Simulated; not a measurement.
# H2Al2Hf, PBE with spin-orbit coupling: a self-consistent calculation at fixed positions

Program: an electronic-structure code (development build), plane waves with its own PAW datasets. The cell is a known structure type with other elements put in, at an estimated volume. It was generated, and needn't be a real material.

## Input

Lengths are in Å, energies in eV and positions fractional. Keys for the starting density, mixing and convergence are left out.

```yaml
crystal:
  lattice:
    - [2.139193, 3.705186, 0.0]
    - [-2.139193, 3.705186, 0.0]
    - [0.0, 0.0, 4.463786]
  atoms:
    - { symbol: H, position: [0.3333, 0.3334, 0.0976] }
    - { symbol: H, position: [0.6667, 0.6666, 0.9024] }
    - { symbol: Al, position: [0.3333, 0.3334, 0.4589] }
    - { symbol: Al, position: [0.6667, 0.6666, 0.5411] }
    - { symbol: Hf, position: [0.0, 0.0, 0.0] }
kpoints:
  mp_grid: { grid: [5, 5, 4], shift: [0.0, 0.0, 0.5] }
magnetization:
  noncollinear: true
  spin_orbit: true
scf:
  occupations: { method: fermi_dirac, width: 0.0386 }
hamiltonian:
  pseudopotentials: { kind: paw_fr }
  xc: pbe
basis:
  ecutwfc: 420
```

## Result

- Free energy: -16844.9728 eV per cell, -3368.9946 eV per atom (its zero depends on the PAW datasets)
- Energy extrapolated to zero smearing: -16844.9658 eV per cell
- Valence electrons: 34
- k-points at the start of the run: 30
- Spin: spinor wavefunctions, with every site's spin moment under 0.01 μB

Electrons near each atom are the smooth valence density's integral over a sphere (radii in Å: H 0.66, Al 1.40, Hf 1.40). The spheres may overlap, only waves up to 11 Å⁻¹ are summed, and the values aren't ionic charges.

| Atom | Electrons |
|---|---|
| H 1 | 0.67 |
| H 2 | 0.67 |
| Al 3 | 2.39 |
| Al 4 | 2.39 |
| Hf 5 | 23.62 |

Long-wave Fourier components of the smooth valence density, as its integral over the cell times exp(-iG·r), in electrons:

| h k l | d, Å | Re | Im |
|---|---|---|---|
| 0 0 1 | 4.464 | 19.5 | 0.00 |
| 0 1 0 | 3.705 | 17.7 | 0.00 |
| 1 0 0 | 3.705 | 17.7 | 0.00 |
| 1 1 0 | 3.705 | 17.7 | 0.00 |
| 0 1 1 | 2.851 | 15.7 | 0.00 |
| 0 1 -1 | 2.851 | 17.3 | 0.00 |
| 1 0 1 | 2.851 | 15.7 | 0.00 |
| 1 0 -1 | 2.851 | 17.3 | 0.00 |
| 1 1 1 | 2.851 | 17.3 | 0.00 |
| 1 1 -1 | 2.851 | 15.7 | 0.00 |
| 0 0 2 | 2.232 | 13.9 | 0.00 |
| 1 -1 0 | 2.139 | 13.9 | 0.00 |
| 1 2 0 | 2.139 | 13.9 | 0.00 |
| 2 1 0 | 2.139 | 13.9 | 0.00 |

This state isn't known to be the ground state.
